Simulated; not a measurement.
# Sc3CoC4, PBE: a self-consistent calculation at fixed positions

Program: an electronic-structure code (development build), plane waves with its own PAW datasets. The cell is a known structure type with other elements put in, at an estimated volume. It was generated, and needn't be a real material.

## Input

Lengths are in Å, energies in eV and positions fractional. Keys for the starting density, mixing and convergence are left out.

```yaml
crystal:
  lattice:
    - [0.0, 4.394322, 0.0]
    - [3.241023, 0.0, 0.0]
    - [1.620511, 2.197161, -6.061623]
  atoms:
    - { symbol: Sc, position: [0.5, 0.0, 0.0] }
    - { symbol: Sc, position: [0.19002, 0.19002, 0.61996] }
    - { symbol: Sc, position: [0.80998, 0.80998, 0.38004] }
    - { symbol: Co, position: [0.0, 0.5, 0.0] }
    - { symbol: C, position: [0.5298, 0.3708, 0.2584] }
    - { symbol: C, position: [0.2118, 0.3708, 0.2584] }
    - { symbol: C, position: [0.4702, 0.6292, 0.7416] }
    - { symbol: C, position: [0.7882, 0.6292, 0.7416] }
kpoints:
  mp_grid: { grid: [4, 6, 3], shift: [0.5, 0.0, 0.5] }
magnetization:
  spin_polarized: false
scf:
  occupations: { method: fermi_dirac }
  lower_state_search: "off"
hamiltonian:
  pseudopotentials: { kind: paw }
  xc: pbe
basis:
  ecutwfc: 420
```

## Result

- Free energy: -12540.7473 eV per cell, -1567.5934 eV per atom (its zero depends on the PAW datasets)
- Energy extrapolated to zero smearing: -12540.6965 eV per cell
- Valence electrons: 66
- k-points at the start of the run: 36
- Spin: not polarised

Electrons near each atom are the smooth valence density's integral over a sphere (radii in Å: Sc 1.40, Co 1.39, C 1.06). The spheres may overlap, only waves up to 11 Å⁻¹ are summed, and the values aren't ionic charges.

| Atom | Electrons |
|---|---|
| Sc 1 | 10.07 |
| Sc 2 | 9.99 |
| Sc 3 | 9.99 |
| Co 4 | 17.02 |
| C 5 | 4.22 |
| C 6 | 4.22 |
| C 7 | 4.22 |
| C 8 | 4.22 |

Long-wave Fourier components of the smooth valence density, as its integral over the cell times exp(-iG·r), in electrons:

| h k l | d, Å | Re | Im |
|---|---|---|---|
| 0 0 1 | 6.062 | 10.6 | 0.00 |
| 1 0 0 | 4.131 | 7.84 | 0.00 |
| 1 0 1 | 4.131 | 7.84 | 0.00 |
| 0 1 0 | 3.131 | -8.17 | 0.00 |
| 0 1 1 | 3.131 | -8.17 | 0.00 |
| 0 0 2 | 3.031 | 10.4 | 0.00 |
| 1 0 2 | 2.974 | -1.38 | 0.00 |
| 1 0 -1 | 2.974 | -1.38 | 0.00 |
| 1 1 1 | 2.608 | -1.63 | 0.00 |
| 1 -1 0 | 2.608 | -1.64 | 0.00 |
| 0 1 2 | 2.528 | -9.77 | 0.00 |
| 0 1 -1 | 2.528 | -9.77 | 0.00 |
| 1 1 0 | 2.396 | -23.8 | 0.00 |
| 1 1 2 | 2.396 | -23.8 | 0.00 |

This state isn't known to be the ground state.
